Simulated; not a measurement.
# Cl6Br2SbI3, a composed functional: a self-consistent calculation at fixed positions

Program: an electronic-structure code (development build), plane waves with its own PAW datasets. The cell is a known structure type with other elements put in, at an estimated volume, with no exact symmetry. It was generated, and needn't be a real material.

## Input

Lengths are in Å, energies in eV and positions fractional. Keys for the starting density, mixing and convergence are left out.

```yaml
crystal:
  lattice:
    - [7.04489938, -0.00523402, 6.797e-05]
    - [1.09443825, 7.04362106, -0.01158809]
    - [0.93449381, 0.11409529, 7.53125923]
  atoms:
    - { symbol: Cl, position: [0.720009, 0.68689, 0.444116] }
    - { symbol: Cl, position: [0.281196, 0.313758, 0.552378] }
    - { symbol: Cl, position: [0.84126, 0.226832, 0.493923] }
    - { symbol: Cl, position: [0.156138, 0.771781, 0.502701] }
    - { symbol: Br, position: [0.493982, 0.24024, 0.908819] }
    - { symbol: Br, position: [0.51796, 0.753928, 0.090802] }
    - { symbol: Sb, position: [0.008402, 0.503705, 0.502192] }
    - { symbol: I, position: [0.656023, 0.233911, 0.156519] }
    - { symbol: I, position: [0.338277, 0.769843, 0.82619] }
    - { symbol: I, position: [0.985721, 0.99461, 0.00421] }
    - { symbol: Cl, position: [0.104623, 0.48246, 0.206972] }
    - { symbol: Cl, position: [0.902214, 0.525444, 0.79818] }
kpoints:
  mp_grid: { grid: [3, 3, 3], shift: [0.0, 0.5, 0.0] }
magnetization:
  spin_polarized: false
scf:
  occupations: { method: gaussian, width: 0.2156 }
  lower_state_search: "off"
hamiltonian:
  pseudopotentials: { kind: paw }
  xc: { exchange: r2scan, correlation: pbe }
basis:
  ecutwfc: 500
```

## Result

- Free energy: -41173.4061 eV per cell, -3431.1172 eV per atom (its zero depends on the PAW datasets)
- Energy extrapolated to zero smearing: -41173.4061 eV per cell
- Valence electrons: 122
- k-points at the start of the run: 14
- Spin: not polarised

Electrons near each atom are the smooth valence density's integral over a sphere (radii in Å: Cl 1.28, Br 1.40, Sb 1.40, I 1.40). The spheres may overlap, only waves up to 11 Å⁻¹ are summed, and the values aren't ionic charges.

| Atom | Electrons |
|---|---|
| Cl 1 | 6.29 |
| Cl 2 | 6.34 |
| Cl 3 | 6.25 |
| Cl 4 | 6.30 |
| Br 5 | 6.21 |
| Br 6 | 6.06 |
| Sb 7 | 13.47 |
| I 8 | 15.09 |
| I 9 | 14.97 |
| I 10 | 15.00 |
| Cl 11 | 6.33 |
| Cl 12 | 6.31 |

Long-wave Fourier components of the smooth valence density, as its integral over the cell times exp(-iG·r), in electrons:

| h k l | d, Å | Re | Im |
|---|---|---|---|
| 0 0 1 | 7.531 | 6.95 | 0.31 |
| 0 1 0 | 7.044 | -9.36 | 1.13 |
| 1 0 0 | 6.912 | 14.5 | 0.71 |
| 1 0 1 | 5.426 | 1.91 | 2.91 |
| 1 1 0 | 5.351 | 13.2 | 3.37 |
| 0 1 1 | 5.180 | 10.9 | -0.88 |
| 0 1 -1 | 5.110 | 43.2 | -0.95 |
| 1 0 -1 | 4.814 | -32.5 | 3.25 |
| 1 -1 0 | 4.600 | -26.2 | 0.37 |
| 1 1 1 | 4.591 | 41.7 | 1.55 |
| 1 1 -1 | 4.165 | 16.9 | 1.30 |
| 1 -1 1 | 4.056 | 9.39 | -2.15 |
| 1 -1 -1 | 3.808 | 7.38 | 0.97 |
| 0 0 2 | 3.766 | 22.2 | -1.52 |

This state isn't known to be the ground state.
